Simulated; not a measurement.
# Pb4HfGe4Ni2, PBE with spin-orbit coupling: a self-consistent calculation at fixed positions

Program: an electronic-structure code (development build), plane waves with its own PAW datasets. The cell is a known structure type with other elements put in, then strained and with its atoms displaced. It was generated, and needn't be a real material.

## Input

Lengths are in Å, energies in eV and positions fractional. Keys for the starting density, mixing and convergence are left out.

```yaml
crystal:
  lattice:
    - [-0.009432, 4.230017, 0.002618]
    - [7.800422, -2.132228, 0.002973]
    - [2.25864, -0.009118, -6.702394]
  atoms:
    - { symbol: Pb, position: [0.339403, 0.819, 0.391529] }
    - { symbol: Pb, position: [0.64665, 0.196887, 0.61756] }
    - { symbol: Pb, position: [0.317983, 0.684805, 0.968611] }
    - { symbol: Pb, position: [0.616115, 0.339442, 0.065805] }
    - { symbol: Hf, position: [0.014569, 0.968566, 0.020771] }
    - { symbol: Ge, position: [0.218789, 0.37124, 0.755277] }
    - { symbol: Ge, position: [0.769167, 0.605633, 0.260965] }
    - { symbol: Ge, position: [0.052007, 0.144421, 0.375608] }
    - { symbol: Ge, position: [0.85487, 0.878894, 0.649145] }
    - { symbol: Ni, position: [0.230732, 0.449159, 0.342934] }
    - { symbol: Ni, position: [0.731343, 0.551201, 0.663262] }
kpoints:
  mp_grid: { grid: [5, 3, 3], shift: [0.0, 0.0, 0.0] }
magnetization:
  noncollinear: true
  spin_orbit: true
scf:
  occupations: { method: fermi_dirac }
hamiltonian:
  pseudopotentials: { kind: paw_fr }
  xc: pbe
basis:
  ecutwfc: 420
```

## Result

- Free energy: -92377.0101 eV per cell, -8397.9100 eV per atom (its zero depends on the PAW datasets)
- Energy extrapolated to zero smearing: -92376.9008 eV per cell
- Valence electrons: 174
- k-points at the start of the run: 23
- Spin: spinor wavefunctions, with every site's spin moment under 0.01 μB

Electrons near each atom are the smooth valence density's integral over a sphere (radii in Å: Pb 1.40, Hf 1.40, Ge 1.40, Ni 1.38). The spheres may overlap, only waves up to 11 Å⁻¹ are summed, and the values aren't ionic charges.

| Atom | Electrons |
|---|---|
| Pb 1 | 12.13 |
| Pb 2 | 12.17 |
| Pb 3 | 12.15 |
| Pb 4 | 12.12 |
| Hf 5 | 23.80 |
| Ge 6 | 13.02 |
| Ge 7 | 13.15 |
| Ge 8 | 13.13 |
| Ge 9 | 13.05 |
| Ni 10 | 17.81 |
| Ni 11 | 17.62 |

Long-wave Fourier components of the smooth valence density, as its integral over the cell times exp(-iG·r), in electrons:

| h k l | d, Å | Re | Im |
|---|---|---|---|
| 0 1 0 | 7.389 | -13.0 | 2.51 |
| 0 0 1 | 6.704 | -7.19 | -3.36 |
| 0 1 1 | 6.009 | 14.6 | 7.98 |
| 0 1 -1 | 4.326 | 10.3 | 5.63 |
| 1 -1 0 | 4.071 | 34.9 | -1.42 |
| 1 0 0 | 4.063 | 19.1 | 0.70 |
| 0 2 1 | 3.786 | -1.80 | 5.46 |
| 0 2 0 | 3.694 | 18.8 | 10.9 |
| 1 -1 -1 | 3.626 | 1.07 | -13.8 |
| 1 0 1 | 3.616 | -12.8 | -12.0 |
| 0 1 2 | 3.501 | 37.4 | 0.58 |
| 0 0 2 | 3.352 | -2.02 | -4.81 |
| 1 -1 1 | 3.350 | 11.7 | -8.06 |
| 1 0 -1 | 3.348 | 23.8 | -1.38 |

This state isn't known to be the ground state.
